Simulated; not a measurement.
# P12S6, r2SCAN: a self-consistent calculation at fixed positions

Program: an electronic-structure code (development build), plane waves with its own PAW datasets. The cell is a slab in vacuum. It was generated, and needn't be a real material.

## Input

Lengths are in Å, energies in eV and positions fractional. Keys for the starting density, mixing and convergence are left out.

```yaml
crystal:
  lattice:
    - [6.090373, 0.0, 0.0]
    - [1.075105, -3.149786, 0.0]
    - [0.0, 0.0, 31.24859322]
  atoms:
    - { symbol: P, position: [0.176856, 0.439542, 0.30491634] }
    - { symbol: P, position: [0.186341, 0.49683, 0.46405567] }
    - { symbol: P, position: [0.23926, 0.496451, 0.63111888] }
    - { symbol: P, position: [0.852765, 0.617484, 0.38396003] }
    - { symbol: P, position: [0.891284, 0.613948, 0.54620074] }
    - { symbol: P, position: [0.934822, 0.649955, 0.71195489] }
    - { symbol: P, position: [0.437707, 0.303564, 0.35434828] }
    - { symbol: P, position: [0.48318, 0.318084, 0.51967864] }
    - { symbol: P, position: [0.46362, 0.40615, 0.67954662] }
    - { symbol: P, position: [0.600761, 0.732264, 0.27201225] }
    - { symbol: P, position: [0.6227, 0.749327, 0.43628313] }
    - { symbol: P, position: [0.65622, 0.770433, 0.60263947] }
    - { symbol: S, position: [0.859252, 0.042669, 0.32272226] }
    - { symbol: S, position: [0.856153, 0.167461, 0.48396798] }
    - { symbol: S, position: [0.877939, 0.184416, 0.65202953] }
    - { symbol: S, position: [0.211804, 0.915566, 0.4026663] }
    - { symbol: S, position: [0.223157, 0.986203, 0.57548754] }
    - { symbol: S, position: [0.257473, 0.968232, 0.72798776] }
kpoints:
  mp_grid: { grid: [3, 6, 1], shift: [0.0, 0.0, 0.0] }
magnetization:
  spin_polarized: false
scf:
  occupations: { method: gaussian, width: 0.0873 }
  lower_state_search: "off"
hamiltonian:
  pseudopotentials: { kind: paw }
  xc: r2scan
efield:
  axis: 3
  dipole_correction: true
  amplitude: -0.177
basis:
  ecutwfc: 500
```

## Result

- Free energy: -14528.7788 eV per cell, -807.1544 eV per atom (its zero depends on the PAW datasets)
- Energy extrapolated to zero smearing: -14528.7588 eV per cell
- Valence electrons: 96
- k-points at the start of the run: 10
- Spin: not polarised

Electrons near each atom are the smooth valence density's integral over a sphere (radii in Å: P 1.39, S 1.32). The spheres may overlap, only waves up to 11 Å⁻¹ are summed, and the values aren't ionic charges.

| Atom | Electrons |
|---|---|
| P 1 | 4.41 |
| P 2 | 4.31 |
| P 3 | 4.80 |
| P 4 | 4.59 |
| P 5 | 4.42 |
| P 6 | 4.12 |
| P 7 | 4.42 |
| P 8 | 4.18 |
| P 9 | 4.66 |
| P 10 | 3.84 |
| P 11 | 4.50 |
| P 12 | 4.36 |
| S 13 | 5.27 |
| S 14 | 5.31 |
| S 15 | 5.27 |
| S 16 | 5.25 |
| S 17 | 5.27 |
| S 18 | 5.16 |

Long-wave Fourier components of the smooth valence density, as its integral over the cell times exp(-iG·r), in electrons:

| h k l | d, Å | Re | Im |
|---|---|---|---|
| 0 0 1 | 31.249 | -61.6 | 2.25 |
| 0 0 2 | 15.624 | 0.95 | -0.37 |
| 0 0 3 | 10.416 | 21.2 | -2.41 |
| 0 0 4 | 7.812 | -3.52 | 1.52 |
| 0 0 5 | 6.250 | -9.64 | 0.71 |
| 1 0 0 | 5.764 | 4.32 | -1.82 |
| 1 0 1 | 5.668 | 1.57 | 1.93 |
| 1 0 -1 | 5.668 | -8.08 | -1.99 |
| 1 0 2 | 5.408 | -0.59 | 2.72 |
| 1 0 -2 | 5.408 | 1.85 | 2.07 |
| 0 0 6 | 5.208 | 1.95 | 0.26 |
| 1 0 3 | 5.043 | -2.47 | -4.31 |
| 1 0 -3 | 5.043 | 5.19 | 0.83 |
| 1 0 4 | 4.638 | 0.82 | 1.13 |

This state isn't known to be the ground state.
